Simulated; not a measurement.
# Sr4Mo7, r2SCAN: a self-consistent calculation at fixed positions

Program: an electronic-structure code (development build), plane waves with its own PAW datasets. The cell is a crystal's, with a point defect. It was generated, and needn't be a real material.

## Input

Lengths are in Å, energies in eV and positions fractional. Keys for the starting density, mixing and convergence are left out.

```yaml
crystal:
  lattice:
    - [5.779963, -0.035053, 0.057146]
    - [-2.920338, 5.169233, -0.078461]
    - [0.093338, -0.09409, 9.223942]
  atoms:
    - { symbol: Sr, position: [0.346106, 0.674588, 0.078495] }
    - { symbol: Sr, position: [0.661917, 0.311595, 0.552613] }
    - { symbol: Sr, position: [0.363187, 0.689034, 0.426288] }
    - { symbol: Sr, position: [0.657979, 0.316231, 0.953041] }
    - { symbol: Mo, position: [0.798977, 0.666003, 0.24511] }
    - { symbol: Mo, position: [0.237981, 0.837539, 0.709726] }
    - { symbol: Mo, position: [0.290136, 0.1032, 0.261774] }
    - { symbol: Mo, position: [0.1661, 0.382546, 0.722425] }
    - { symbol: Mo, position: [0.842117, 0.186622, 0.246336] }
    - { symbol: Mo, position: [0.724128, 0.865538, 0.738496] }
    - { symbol: Mo, position: [0.010206, 0.979877, 0.014904] }
kpoints:
  mp_grid: { grid: [4, 4, 2], shift: [0.5, 0.0, 0.5] }
magnetization:
  spin_polarized: false
scf:
  occupations: { method: fermi_dirac }
  lower_state_search: "off"
hamiltonian:
  pseudopotentials: { kind: paw }
  xc: r2scan
basis:
  ecutwfc: 500
```

## Result

- Free energy: -48979.3001 eV per cell, -4452.6636 eV per atom (its zero depends on the PAW datasets)
- Energy extrapolated to zero smearing: -48979.0444 eV per cell
- Valence electrons: 138
- k-points at the start of the run: 16
- Spin: not polarised

Electrons near each atom are the smooth valence density's integral over a sphere (radii in Å: Sr 1.40, Mo 1.40). The spheres may overlap, only waves up to 11 Å⁻¹ are summed, and the values aren't ionic charges.

| Atom | Electrons |
|---|---|
| Sr 1 | 8.18 |
| Sr 2 | 8.18 |
| Sr 3 | 8.25 |
| Sr 4 | 8.13 |
| Mo 5 | 12.54 |
| Mo 6 | 12.57 |
| Mo 7 | 12.51 |
| Mo 8 | 12.46 |
| Mo 9 | 12.48 |
| Mo 10 | 12.39 |
| Mo 11 | 12.44 |

Long-wave Fourier components of the smooth valence density, as its integral over the cell times exp(-iG·r), in electrons:

| h k l | d, Å | Re | Im |
|---|---|---|---|
| 0 0 1 | 9.221 | 6.30 | -4.57 |
| 0 1 0 | 5.151 | 12.1 | 4.30 |
| 1 -1 0 | 5.065 | 1.71 | 2.60 |
| 1 0 0 | 5.015 | 5.91 | -0.51 |
| 0 0 2 | 4.611 | -32.5 | -12.6 |
| 0 1 -1 | 4.535 | 15.6 | 2.58 |
| 1 -1 1 | 4.491 | -1.01 | -7.78 |
| 0 1 1 | 4.460 | 1.49 | -2.68 |
| 1 0 1 | 4.420 | 19.1 | 2.24 |
| 1 0 -1 | 4.392 | 1.17 | 5.19 |
| 1 -1 -1 | 4.390 | 23.8 | 2.67 |
| 0 1 -2 | 3.470 | -10.4 | -2.23 |
| 1 -1 2 | 3.457 | -2.32 | -5.14 |
| 1 0 2 | 3.407 | -12.0 | -3.25 |

This state isn't known to be the ground state.
